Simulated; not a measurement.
# V4Cl8, PBE: a self-consistent calculation at fixed positions

Program: an electronic-structure code (development build), plane waves with its own PAW datasets. The cell is strained, with displaced atoms. It was generated, and needn't be a real material.

## Input

Lengths are in Å, energies in eV and positions fractional. Keys for the starting density, mixing and convergence are left out.

```yaml
crystal:
  lattice:
    - [3.717655, 6.49096, 0.009928]
    - [-3.602048, 6.424214, -0.08227]
    - [0.074655, -0.03382, 5.811439]
  atoms:
    - { symbol: V, position: [0.009723, 0.001698, 0.021078] }
    - { symbol: V, position: [0.992562, 0.479909, 0.991608] }
    - { symbol: V, position: [0.514395, 0.98914, 0.012258] }
    - { symbol: V, position: [0.493623, 0.522958, 0.015065] }
    - { symbol: Cl, position: [0.166808, 0.159705, 0.252883] }
    - { symbol: Cl, position: [0.176037, 0.645028, 0.260136] }
    - { symbol: Cl, position: [0.666393, 0.170971, 0.230734] }
    - { symbol: Cl, position: [0.672719, 0.675912, 0.24776] }
    - { symbol: Cl, position: [0.334707, 0.306471, 0.751313] }
    - { symbol: Cl, position: [0.332572, 0.826504, 0.725268] }
    - { symbol: Cl, position: [0.842899, 0.342589, 0.757867] }
    - { symbol: Cl, position: [0.844213, 0.804173, 0.748051] }
kpoints:
  mp_grid: { grid: [3, 3, 3], shift: [0.0, 0.0, 0.0] }
magnetization:
  spin_polarized: false
scf:
  occupations: { method: gaussian, width: 0.1859 }
  lower_state_search: "off"
hamiltonian:
  pseudopotentials: { kind: paw }
  xc: pbe
basis:
  ecutwfc: 420
```

## Result

- Free energy: -20293.6319 eV per cell, -1691.1360 eV per atom (its zero depends on the PAW datasets)
- Energy extrapolated to zero smearing: -20293.4700 eV per cell
- Valence electrons: 108
- k-points at the start of the run: 14
- Spin: not polarised

Electrons near each atom are the smooth valence density's integral over a sphere (radii in Å: V 1.40, Cl 1.28). The spheres may overlap, only waves up to 11 Å⁻¹ are summed, and the values aren't ionic charges.

| Atom | Electrons |
|---|---|
| V 1 | 11.74 |
| V 2 | 11.93 |
| V 3 | 11.81 |
| V 4 | 11.74 |
| Cl 5 | 6.22 |
| Cl 6 | 6.19 |
| Cl 7 | 6.23 |
| Cl 8 | 6.24 |
| Cl 9 | 6.19 |
| Cl 10 | 6.17 |
| Cl 11 | 6.25 |
| Cl 12 | 6.19 |

Long-wave Fourier components of the smooth valence density, as the integral over the cell of the density times exp(-iG·r), in electrons:

| h k l | d, Å | Re | Im |
|---|---|---|---|
| 1 1 0 | 6.457 | -2.23 | -4.52 |
| 1 0 0 | 6.417 | 0.53 | -0.09 |
| 0 1 0 | 6.317 | -0.70 | 1.00 |
| 0 0 1 | 5.810 | 44.2 | -2.76 |
| 1 1 -1 | 4.344 | -1.17 | 0.43 |
| 1 0 1 | 4.343 | 0.07 | 3.70 |
| 0 1 -1 | 4.337 | 0.14 | 1.10 |
| 1 1 1 | 4.294 | 0.82 | -5.78 |
| 1 0 -1 | 4.272 | -0.19 | 0.55 |
| 0 1 1 | 4.218 | -0.18 | -2.81 |
| 2 1 0 | 3.740 | -0.05 | -5.01 |
| 1 2 0 | 3.681 | -0.07 | 3.00 |
| 1 -1 0 | 3.659 | -0.17 | 2.44 |
| 2 2 0 | 3.228 | 20.3 | -1.04 |

This state isn't known to be the ground state.
